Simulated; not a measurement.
# Pd2V6, PBE with spin-orbit coupling: a self-consistent calculation at fixed positions

Program: an electronic-structure code (development build), plane waves with its own PAW datasets. The cell is a known structure type with other elements put in, at an estimated volume. It was generated, and needn't be a real material.

## Input

Lengths are in Å, energies in eV and positions fractional. Keys for the starting density, mixing and convergence are left out.

```yaml
crystal:
  lattice:
    - [4.897902, 0.0, 0.0]
    - [0.0, 4.897902, 0.0]
    - [0.0, 0.0, 4.897902]
  atoms:
    - { symbol: Pd, position: [0.0, 0.0, 0.0] }
    - { symbol: Pd, position: [0.5, 0.5, 0.5] }
    - { symbol: V, position: [0.25, 0.0, 0.5] }
    - { symbol: V, position: [0.5, 0.75, 0.0] }
    - { symbol: V, position: [0.75, 0.0, 0.5] }
    - { symbol: V, position: [0.5, 0.25, 0.0] }
    - { symbol: V, position: [0.0, 0.5, 0.75] }
    - { symbol: V, position: [0.0, 0.5, 0.25] }
kpoints:
  mp_grid: { grid: [4, 4, 4], shift: [0.5, 0.5, 0.5] }
magnetization:
  noncollinear: true
  spin_orbit: true
scf:
  occupations: { method: fermi_dirac }
hamiltonian:
  pseudopotentials: { kind: paw_fr }
  xc: pbe
basis:
  ecutwfc: 420
```

## Result

- Free energy: -31425.9706 eV per cell, -3928.2463 eV per atom (its zero depends on the PAW datasets)
- Energy extrapolated to zero smearing: -31425.7684 eV per cell
- Valence electrons: 114
- k-points at the start of the run: 4
- Spin: spinor wavefunctions, with every site's spin moment under 0.01 μB

Electrons near each atom are the smooth valence density's integral over a sphere (radii in Å: Pd 1.40, V 1.40). The spheres may overlap, only waves up to 11 Å⁻¹ are summed, and the values aren't ionic charges.

| Atom | Electrons |
|---|---|
| Pd 1 | 17.54 |
| Pd 2 | 17.54 |
| V 3 | 12.26 |
| V 4 | 12.26 |
| V 5 | 12.26 |
| V 6 | 12.26 |
| V 7 | 12.26 |
| V 8 | 12.26 |

Long-wave Fourier components of the smooth valence density, as its integral over the cell times exp(-iG·r), in electrons:

| h k l | d, Å | Re | Im |
|---|---|---|---|
| 0 1 1 | 3.463 | 7.33 | 0.00 |
| 0 1 -1 | 3.463 | 7.33 | 0.00 |
| 1 0 1 | 3.463 | 7.33 | 0.00 |
| 1 0 -1 | 3.463 | 7.33 | 0.00 |
| 1 1 0 | 3.463 | 7.33 | 0.00 |
| 1 -1 0 | 3.463 | 7.33 | 0.00 |
| 0 0 2 | 2.449 | 33.4 | 0.00 |
| 0 2 0 | 2.449 | 33.4 | 0.00 |
| 2 0 0 | 2.449 | 33.4 | 0.00 |
| 0 1 2 | 2.190 | 25.0 | 0.00 |
| 0 1 -2 | 2.190 | 25.0 | 0.00 |
| 0 2 1 | 2.190 | -25.0 | 0.00 |
| 0 2 -1 | 2.190 | -25.0 | 0.00 |
| 1 0 2 | 2.190 | -25.0 | 0.00 |

This state isn't known to be the ground state.
